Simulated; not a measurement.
# Sb2Cs2S4, PBE with spin-orbit coupling: a self-consistent calculation at fixed positions

Program: an electronic-structure code (development build), plane waves with its own PAW datasets. The cell is a known structure type with other elements put in, at an estimated volume. It was generated, and needn't be a real material.

## Input

Lengths are in Å, energies in eV and positions fractional. Keys for the starting density, mixing and convergence are left out.

```yaml
crystal:
  lattice:
    - [3.85117, 6.334106, 0.0]
    - [3.85117, -6.334106, 0.0]
    - [2.392485, 0.0, -5.636333]
  atoms:
    - { symbol: Sb, position: [0.9967, 0.0033, 0.75] }
    - { symbol: Sb, position: [0.0033, 0.9967, 0.25] }
    - { symbol: Cs, position: [0.3547, 0.6453, 0.75] }
    - { symbol: Cs, position: [0.6453, 0.3547, 0.25] }
    - { symbol: S, position: [0.28, 0.08, 0.908] }
    - { symbol: S, position: [0.92, 0.72, 0.592] }
    - { symbol: S, position: [0.72, 0.92, 0.092] }
    - { symbol: S, position: [0.08, 0.28, 0.408] }
kpoints:
  mp_grid: { grid: [3, 3, 3], shift: [0.5, 0.5, 0.5] }
magnetization:
  noncollinear: true
  spin_orbit: true
scf:
  occupations: { method: gaussian, width: 0.134 }
hamiltonian:
  pseudopotentials: { kind: paw_fr }
  xc: pbe
basis:
  ecutwfc: 420
```

## Result

- Free energy: -27932.5996 eV per cell, -3491.5750 eV per atom (its zero depends on the PAW datasets)
- Energy extrapolated to zero smearing: -27932.5996 eV per cell
- Valence electrons: 72
- k-points at the start of the run: 10
- Spin: spinor wavefunctions, with every site's spin moment under 0.01 μB

Electrons near each atom are the smooth valence density's integral over a sphere (radii in Å: Sb 1.40, Cs 1.40, S 1.32). The spheres may overlap, only waves up to 11 Å⁻¹ are summed, and the values aren't ionic charges.

| Atom | Electrons |
|---|---|
| Sb 1 | 13.50 |
| Sb 2 | 13.50 |
| Cs 3 | 6.68 |
| Cs 4 | 6.68 |
| S 5 | 5.49 |
| S 6 | 5.49 |
| S 7 | 5.49 |
| S 8 | 5.49 |

Long-wave Fourier components of the smooth valence density, as the integral over the cell of the density times exp(-iG·r), in electrons:

| h k l | d, Å | Re | Im |
|---|---|---|---|
| 1 -1 0 | 6.334 | 28.6 | 0.00 |
| 0 1 0 | 6.187 | 24.4 | 0.00 |
| 1 0 0 | 6.187 | 24.4 | 0.00 |
| 0 1 1 | 5.127 | -2.99 | 0.00 |
| 1 0 1 | 5.127 | 2.99 | 0.00 |
| 1 -1 1 | 4.211 | -1.95 | 0.00 |
| 1 -1 -1 | 4.211 | 1.95 | 0.00 |
| 1 -2 0 | 3.628 | 25.9 | 0.00 |
| 2 -1 0 | 3.628 | 25.9 | 0.00 |
| 0 1 -1 | 3.600 | 14.2 | 0.00 |
| 1 0 -1 | 3.600 | -14.2 | 0.00 |
| 1 1 0 | 3.545 | 19.3 | 0.00 |
| 1 -2 -1 | 3.373 | 4.65 | 0.00 |
| 2 -1 1 | 3.373 | -4.65 | 0.00 |

This state isn't known to be the ground state.
